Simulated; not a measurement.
# LuNiO2, r2SCAN +U: a self-consistent calculation at fixed positions

Program: an electronic-structure code (development build), plane waves with its own PAW datasets. The cell is a known structure type with other elements put in, then strained and with its atoms displaced. It was generated, and needn't be a real material.

## Input

Lengths are in Å, energies in eV and positions fractional. Keys for the starting density, mixing and convergence are left out.

```yaml
crystal:
  lattice:
    - [1.439318, 2.517065, -0.015052]
    - [-1.513827, 2.560082, 0.011778]
    - [-0.019798, -1.695527, 5.09799]
  atoms:
    - { symbol: Lu, position: [0.503594, 0.549149, 0.536003] }
    - { symbol: Ni, position: [0.033357, 0.979011, 0.005483], spin: 2.0 }
    - { symbol: O, position: [0.275227, 0.31157, 0.794086] }
    - { symbol: O, position: [0.74498, 0.726976, 0.186533] }
kpoints:
  mp_grid: { grid: [7, 7, 4], shift: [0.0, 0.5, 0.0] }
magnetization:
  spin_polarized: true
scf:
  occupations: { method: fermi_dirac, width: 0.0255 }
  lower_state_search: "off"
hamiltonian:
  pseudopotentials: { kind: paw }
  xc: r2scan
  hubbard:
    projectors: all-electron-ortho-atomic
    sites:
      - { species: Ni, l: d, u_eff: 5.28 }
      - { species: O, l: p, u_eff: 5.78 }
basis:
  ecutwfc: 500
```

## Result

- Free energy: -21721.9146 eV per cell, -5430.4786 eV per atom (its zero depends on the PAW datasets)
- Valence electrons: 55
- Spin: collinear
- Total spin moment of the cell: about 2.7 μB

Electrons near each atom are the smooth valence density's integral over a sphere (radii in Å: Lu 1.40, Ni 1.38, O 0.95). The spheres may overlap, only waves up to 11 Å⁻¹ are summed, and the values aren't ionic charges. The spin moments are the program's own, from other spheres that don't overlap.

| Atom | Electrons | Spin moment, μB |
|---|---|---|
| Lu 1 | 23.52 | 0.16 |
| Ni 2 | 18.43 | 1.73 |
| O 3 | 6.04 | 0.15 |
| O 4 | 5.94 | 0.13 |

Long-wave Fourier components of the smooth valence density, as its integral over the cell times exp(-iG·r), in electrons:

| h k l | d, Å | Re | Im |
|---|---|---|---|
| 0 0 1 | 5.096 | -1.30 | 4.47 |
| 0 1 0 | 2.555 | -4.63 | 6.65 |
| 0 0 2 | 2.548 | 20.1 | -8.51 |
| 1 1 -1 | 2.504 | -2.79 | 1.00 |
| 1 0 0 | 2.480 | -4.00 | -2.11 |
| 0 1 -1 | 2.438 | 19.1 | 2.14 |
| 1 1 0 | 2.407 | 18.9 | -4.38 |
| 1 0 -1 | 2.405 | 18.8 | 1.80 |
| 0 1 1 | 2.156 | 28.3 | -6.17 |
| 1 1 -2 | 2.116 | 30.2 | -0.42 |
| 1 0 1 | 2.088 | 29.2 | -5.88 |
| 1 0 -2 | 1.960 | -4.22 | -5.91 |
| 0 1 -2 | 1.960 | -4.37 | 0.96 |
| 1 1 1 | 1.951 | -4.04 | 5.76 |

This state isn't known to be the ground state.
